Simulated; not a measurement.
# Lu2V2O8, r2SCAN: a self-consistent calculation at fixed positions

Program: an electronic-structure code (development build), plane waves with its own PAW datasets. The cell matches entry 9013527 of the Crystallography Open Database, at 1.000 times its volume per atom.

## Input

Lengths are in Å, energies in eV and positions fractional. Keys for the starting density, mixing and convergence are left out.

```yaml
crystal:
  lattice:
    - [-3.52328339, 3.52328339, 3.14807126]
    - [3.52328339, -3.52328339, 3.14807126]
    - [3.52328339, 3.52328339, -3.14807126]
  atoms:
    - { symbol: Lu, position: [0.875, 0.125, 0.75] }
    - { symbol: Lu, position: [0.125, 0.875, 0.25] }
    - { symbol: V, position: [0.625, 0.375, 0.25] }
    - { symbol: V, position: [0.375, 0.625, 0.75] }
    - { symbol: O, position: [0.6467, 0.2088, 0.4379] }
    - { symbol: O, position: [0.2088, 0.2709, 0.5621] }
    - { symbol: O, position: [0.2709, 0.2088, 0.0621] }
    - { symbol: O, position: [0.2088, 0.6467, 0.9379] }
    - { symbol: O, position: [0.3533, 0.7912, 0.5621] }
    - { symbol: O, position: [0.7912, 0.3533, 0.0621] }
    - { symbol: O, position: [0.7291, 0.7912, 0.9379] }
    - { symbol: O, position: [0.7912, 0.7291, 0.4379] }
kpoints:
  mp_grid: { grid: [4, 4, 4], shift: [0.5, 0.5, 0.5] }
magnetization:
  spin_polarized: false
scf:
  occupations: { method: fermi_dirac }
  lower_state_search: "off"
hamiltonian:
  pseudopotentials: { kind: paw }
  xc: r2scan
basis:
  ecutwfc: 500
```

## Result

- Free energy: -39888.2071 eV per cell, -3324.0173 eV per atom (its zero depends on the PAW datasets)
- Energy extrapolated to zero smearing: -39888.2071 eV per cell
- Valence electrons: 124
- k-points at the start of the run: 11
- Spin: not polarised

Electrons near each atom are the smooth valence density's integral over a sphere (radii in Å: Lu 1.40, V 1.40, O 0.95). The spheres may overlap, only waves up to 11 Å⁻¹ are summed, and the values aren't ionic charges.

| Atom | Electrons |
|---|---|
| Lu 1 | 22.84 |
| Lu 2 | 22.84 |
| V 3 | 15.16 |
| V 4 | 15.16 |
| O 5 | 5.79 |
| O 6 | 5.79 |
| O 7 | 5.79 |
| O 8 | 5.79 |
| O 9 | 5.79 |
| O 10 | 5.79 |
| O 11 | 5.79 |
| O 12 | 5.79 |

Long-wave Fourier components of the smooth valence density, as its integral over the cell times exp(-iG·r), in electrons:

| h k l | d, Å | Re | Im |
|---|---|---|---|
| 1 0 -1 | 4.695 | 12.3 | 0.00 |
| 0 1 0 | 4.695 | 12.3 | 0.00 |
| 0 1 -1 | 4.695 | -12.3 | 0.00 |
| 1 0 0 | 4.695 | 12.3 | 0.00 |
| 1 -1 1 | 3.523 | -60.8 | 0.00 |
| 1 -1 -1 | 3.523 | 60.8 | 0.00 |
| 1 0 -2 | 2.818 | -2.89 | 0.00 |
| 1 -2 0 | 2.818 | -2.89 | 0.00 |
| 2 -1 -1 | 2.818 | 2.89 | 0.00 |
| 0 1 1 | 2.818 | 2.89 | 0.00 |
| 0 1 -2 | 2.818 | -2.89 | 0.00 |
| 1 0 1 | 2.818 | -2.89 | 0.00 |
| 1 -2 1 | 2.818 | -2.89 | 0.00 |
| 2 -1 0 | 2.818 | -2.89 | 0.00 |

This state isn't known to be the ground state.
